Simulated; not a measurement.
# Gd2Tl4, PBE +U: a self-consistent calculation at fixed positions

Program: an electronic-structure code (development build), plane waves with its own PAW datasets. The cell is a known structure type with other elements put in, at an estimated volume. It was generated, and needn't be a real material.

## Input

Lengths are in Å, energies in eV and positions fractional. Keys for the starting density, mixing and convergence are left out.

```yaml
crystal:
  lattice:
    - [2.3246464, 4.02641046, 0.0]
    - [-2.3246464, 4.02641046, 4.55461078]
    - [4.6492928, 0.0, 4.55461078]
  atoms:
    - { symbol: Gd, position: [0.0, 0.0, 0.0] }
    - { symbol: Gd, position: [0.5, 0.5, 0.5] }
    - { symbol: Tl, position: [0.25, 0.4167, 0.0833] }
    - { symbol: Tl, position: [0.75, 0.9167, 0.5833] }
    - { symbol: Tl, position: [0.24995, 0.08335, 0.41665] }
    - { symbol: Tl, position: [0.74995, 0.58335, 0.91665] }
kpoints:
  mp_grid: { grid: [4, 3, 3], shift: [0.0, 0.0, 0.0] }
magnetization:
  spin_polarized: true
scf:
  occupations: { method: fermi_dirac }
hamiltonian:
  pseudopotentials: { kind: paw }
  xc: pbe
  hubbard:
    projectors: all-electron-ortho-atomic
    sites: [{ species: Gd, l: f, u_eff: 4.19 }]
basis:
  ecutwfc: 420
```

## Result

- Free energy: -64440.2013 eV per cell, -10740.0336 eV per atom (its zero depends on the PAW datasets)
- Energy extrapolated to zero smearing: -64440.1461 eV per cell
- Valence electrons: 88
- k-points at the start of the run: 19 (the crystal's symmetry wasn't imposed)
- Spin: collinear
- Total spin moment of the cell: about 0.0 μB

Electrons near each atom are the smooth valence density's integral over a sphere (radii in Å: Gd 1.40, Tl 1.40). The spheres may overlap, only waves up to 11 Å⁻¹ are summed, and the values aren't ionic charges. The spin moments are the program's own, from other spheres that don't overlap.

| Atom | Electrons | Spin moment, μB |
|---|---|---|
| Gd 1 | 15.55 | -7.25 |
| Gd 2 | 15.55 | 7.25 |
| Tl 3 | 11.54 | 0.00 |
| Tl 4 | 11.54 | 0.00 |
| Tl 5 | 11.54 | 0.00 |
| Tl 6 | 11.54 | 0.00 |

Long-wave Fourier components of the smooth valence density, as its integral over the cell times exp(-iG·r), in electrons:

| h k l | d, Å | Re | Im |
|---|---|---|---|
| 0 1 1 | 4.555 | -11.3 | 0.00 |
| 1 1 0 | 4.026 | 7.43 | 0.00 |
| 0 1 -1 | 4.026 | 7.43 | 0.01 |
| 1 0 1 | 4.026 | 7.42 | -0.01 |
| 1 0 -1 | 3.017 | 34.5 | 0.00 |
| 1 2 1 | 3.017 | 34.5 | 0.00 |
| 0 0 2 | 3.017 | 34.5 | 0.00 |
| 0 2 0 | 3.017 | 34.5 | 0.00 |
| 1 -1 0 | 3.017 | 34.5 | 0.00 |
| 1 1 2 | 3.017 | 34.5 | 0.00 |
| 1 2 -1 | 2.325 | 35.6 | -0.01 |
| 2 1 1 | 2.325 | 35.6 | 0.01 |
| 1 -1 2 | 2.325 | 35.6 | 0.01 |
| 0 2 2 | 2.277 | 34.5 | 0.00 |

This state isn't known to be the ground state.
